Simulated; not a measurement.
# Si8Li4Ca4, PBE: a self-consistent calculation at fixed positions

Program: an electronic-structure code (development build), plane waves with its own PAW datasets. The cell is strained, with displaced atoms. It was generated, and needn't be a real material.

## Input

Lengths are in Å, energies in eV and positions fractional. Keys for the starting density, mixing and convergence are left out.

```yaml
crystal:
  lattice:
    - [8.120198, 0.134036, -0.058206]
    - [0.063826, 3.820394, -0.042357]
    - [-0.077972, -0.119157, 10.709015]
  atoms:
    - { symbol: Si, position: [0.21111, 0.23898, 0.432523] }
    - { symbol: Si, position: [0.25487, 0.711459, 0.925457] }
    - { symbol: Si, position: [0.731959, 0.226885, 0.085785] }
    - { symbol: Si, position: [0.762955, 0.755131, 0.557373] }
    - { symbol: Li, position: [0.999228, 0.268074, 0.621862] }
    - { symbol: Li, position: [0.500118, 0.758532, 0.117967] }
    - { symbol: Li, position: [0.485349, 0.280845, 0.88332] }
    - { symbol: Li, position: [0.990886, 0.720398, 0.369011] }
    - { symbol: Si, position: [0.658876, 0.229122, 0.673506] }
    - { symbol: Si, position: [0.853097, 0.797022, 0.174547] }
    - { symbol: Si, position: [0.163023, 0.247582, 0.837244] }
    - { symbol: Si, position: [0.325208, 0.741327, 0.335122] }
    - { symbol: Ca, position: [0.127158, 0.253373, 0.140758] }
    - { symbol: Ca, position: [0.381021, 0.75827, 0.636843] }
    - { symbol: Ca, position: [0.619416, 0.287646, 0.358851] }
    - { symbol: Ca, position: [0.857023, 0.736075, 0.873527] }
kpoints:
  mp_grid: { grid: [3, 5, 2], shift: [0.5, 0.0, 0.0] }
magnetization:
  spin_polarized: false
scf:
  occupations: { method: fermi_dirac }
  lower_state_search: "off"
hamiltonian:
  pseudopotentials: { kind: paw }
  xc: pbe
basis:
  ecutwfc: 420
```

## Result

- Free energy: -13177.8577 eV per cell, -823.6161 eV per atom (its zero depends on the PAW datasets)
- Energy extrapolated to zero smearing: -13177.7647 eV per cell
- Valence electrons: 84
- k-points at the start of the run: 16
- Spin: not polarised

Electrons near each atom are the smooth valence density's integral over a sphere (radii in Å: Si 1.40, Li 1.40, Ca 1.40). The spheres may overlap, only waves up to 11 Å⁻¹ are summed, and the values aren't ionic charges.

| Atom | Electrons |
|---|---|
| Si 1 | 3.35 |
| Si 2 | 3.52 |
| Si 3 | 3.47 |
| Si 4 | 3.29 |
| Li 5 | 2.71 |
| Li 6 | 2.69 |
| Li 7 | 2.76 |
| Li 8 | 2.88 |
| Si 9 | 3.33 |
| Si 10 | 3.51 |
| Si 11 | 3.52 |
| Si 12 | 3.38 |
| Ca 13 | 8.47 |
| Ca 14 | 8.45 |
| Ca 15 | 8.46 |
| Ca 16 | 8.42 |

Long-wave Fourier components of the smooth valence density, as its integral over the cell times exp(-iG·r), in electrons:

| h k l | d, Å | Re | Im |
|---|---|---|---|
| 0 0 1 | 10.706 | 0.34 | -1.35 |
| 1 0 0 | 8.116 | -0.23 | 0.23 |
| 1 0 -1 | 6.511 | 9.83 | 1.76 |
| 1 0 1 | 6.425 | 9.97 | -1.16 |
| 0 0 2 | 5.353 | -3.04 | 0.45 |
| 1 0 -2 | 4.497 | 7.25 | 0.17 |
| 1 0 2 | 4.440 | -6.45 | 0.42 |
| 2 0 0 | 4.058 | -3.26 | -0.54 |
| 0 1 0 | 3.818 | -2.19 | 0.05 |
| 2 0 -1 | 3.812 | 13.7 | 1.48 |
| 2 0 1 | 3.777 | -16.5 | -0.39 |
| 0 1 -1 | 3.621 | 10.7 | -0.40 |
| 0 1 1 | 3.572 | -9.98 | 0.45 |
| 0 0 3 | 3.569 | 0.25 | 2.08 |

This state isn't known to be the ground state.
